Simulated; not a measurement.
# Pd2Sb2Mn2Cu5Y, PBE +U: a self-consistent calculation at fixed positions

Program: an electronic-structure code (development build), plane waves with its own PAW datasets. The cell is a stack of two films. It was generated, and needn't be a real material.

## Input

Lengths are in Å, energies in eV and positions fractional. Keys for the starting density, mixing and convergence are left out.

```yaml
crystal:
  lattice:
    - [4.963428, -0.067886, 0.078142]
    - [2.422923, 4.121828, 0.109552]
    - [0.17922, 0.186655, 10.689343]
  atoms:
    - { symbol: Pd, position: [0.39418, 0.512443, 0.202323] }
    - { symbol: Pd, position: [0.717447, 0.853317, 0.477342] }
    - { symbol: Sb, position: [0.722762, 0.847925, 0.06859] }
    - { symbol: Sb, position: [0.062397, 0.174562, 0.351194] }
    - { symbol: Mn, position: [0.063317, 0.185737, 0.137446] }
    - { symbol: Mn, position: [0.402664, 0.512071, 0.420977] }
    - { symbol: Cu, position: [0.484712, 0.326875, 0.671238] }
    - { symbol: Cu, position: [0.808461, 0.651671, 0.672256] }
    - { symbol: "Y", position: [0.145895, 0.976115, 0.674233] }
    - { symbol: Cu, position: [0.144982, 0.480324, 0.879936] }
    - { symbol: Cu, position: [0.646394, 0.481226, 0.877993] }
    - { symbol: Cu, position: [0.650622, 0.979118, 0.87839] }
kpoints:
  mp_grid: { grid: [4, 4, 2], shift: [0.5, 0.5, 0.5] }
magnetization:
  spin_polarized: false
scf:
  occupations: { method: fermi_dirac }
  lower_state_search: "off"
hamiltonian:
  pseudopotentials: { kind: paw }
  xc: pbe
  hubbard:
    projectors: atomic
    sites:
      - { species: Cu, l: d, u: 2.11, j: 0.57 }
      - { species: Mn, l: d, u: 7.24, j: 0.96 }
basis:
  ecutwfc: 420
```

## Result

- Free energy: -71672.6144 eV per cell, -5972.7179 eV per atom (its zero depends on the PAW datasets)
- Energy extrapolated to zero smearing: -71672.5330 eV per cell
- Valence electrons: 202
- k-points at the start of the run: 16
- Spin: not polarised

Electrons near each atom are the smooth valence density's integral over a sphere (radii in Å: Pd 1.40, Sb 1.40, Mn 1.40, Cu 1.40, Y 1.40). The spheres may overlap, only waves up to 11 Å⁻¹ are summed, and the values aren't ionic charges.

| Atom | Electrons |
|---|---|
| Pd 1 | 17.23 |
| Pd 2 | 17.28 |
| Sb 3 | 13.36 |
| Sb 4 | 13.18 |
| Mn 5 | 14.39 |
| Mn 6 | 14.26 |
| Cu 7 | 18.61 |
| Cu 8 | 18.89 |
| Y 9 | 8.84 |
| Cu 10 | 18.60 |
| Cu 11 | 18.64 |
| Cu 12 | 19.23 |

Eigenvalues of the Hubbard occupation matrices (for one spin):

- Mn 5 3d: 0.11 0.12 0.89 0.97 0.98
- Mn 6 3d: 0.06 0.06 0.94 0.95 0.96
- Cu 7 3d: 0.98 0.98 0.99 0.99 0.99
- Cu 8 3d: 0.98 0.99 0.99 0.99 0.99
- Cu 10 3d: 0.98 0.98 0.99 0.99 0.99
- Cu 11 3d: 0.98 0.98 0.99 0.99 0.99
- Cu 12 3d: 0.97 0.99 0.99 0.99 0.99

Long-wave Fourier components of the smooth valence density, as its integral over the cell times exp(-iG·r), in electrons:

| h k l | d, Å | Re | Im |
|---|---|---|---|
| 0 0 1 | 10.680 | 7.19 | 25.8 |
| 0 0 2 | 5.340 | -9.95 | 12.3 |
| 1 0 0 | 4.313 | -20.2 | 21.8 |
| 1 1 0 | 4.206 | -15.6 | 19.8 |
| 0 1 0 | 4.153 | -27.9 | -0.49 |
| 1 0 1 | 4.014 | -24.3 | -7.36 |
| 1 0 -1 | 3.985 | 32.5 | 16.7 |
| 1 1 1 | 3.976 | -26.6 | -23.5 |
| 0 1 1 | 3.917 | -10.9 | -18.4 |
| 1 1 -1 | 3.853 | 9.55 | 21.6 |
| 0 1 -1 | 3.825 | 5.10 | 6.33 |
| 0 0 3 | 3.560 | -14.1 | 4.07 |
| 1 1 2 | 3.380 | -25.0 | 6.88 |
| 1 0 2 | 3.373 | -3.18 | 12.1 |

This state isn't known to be the ground state.
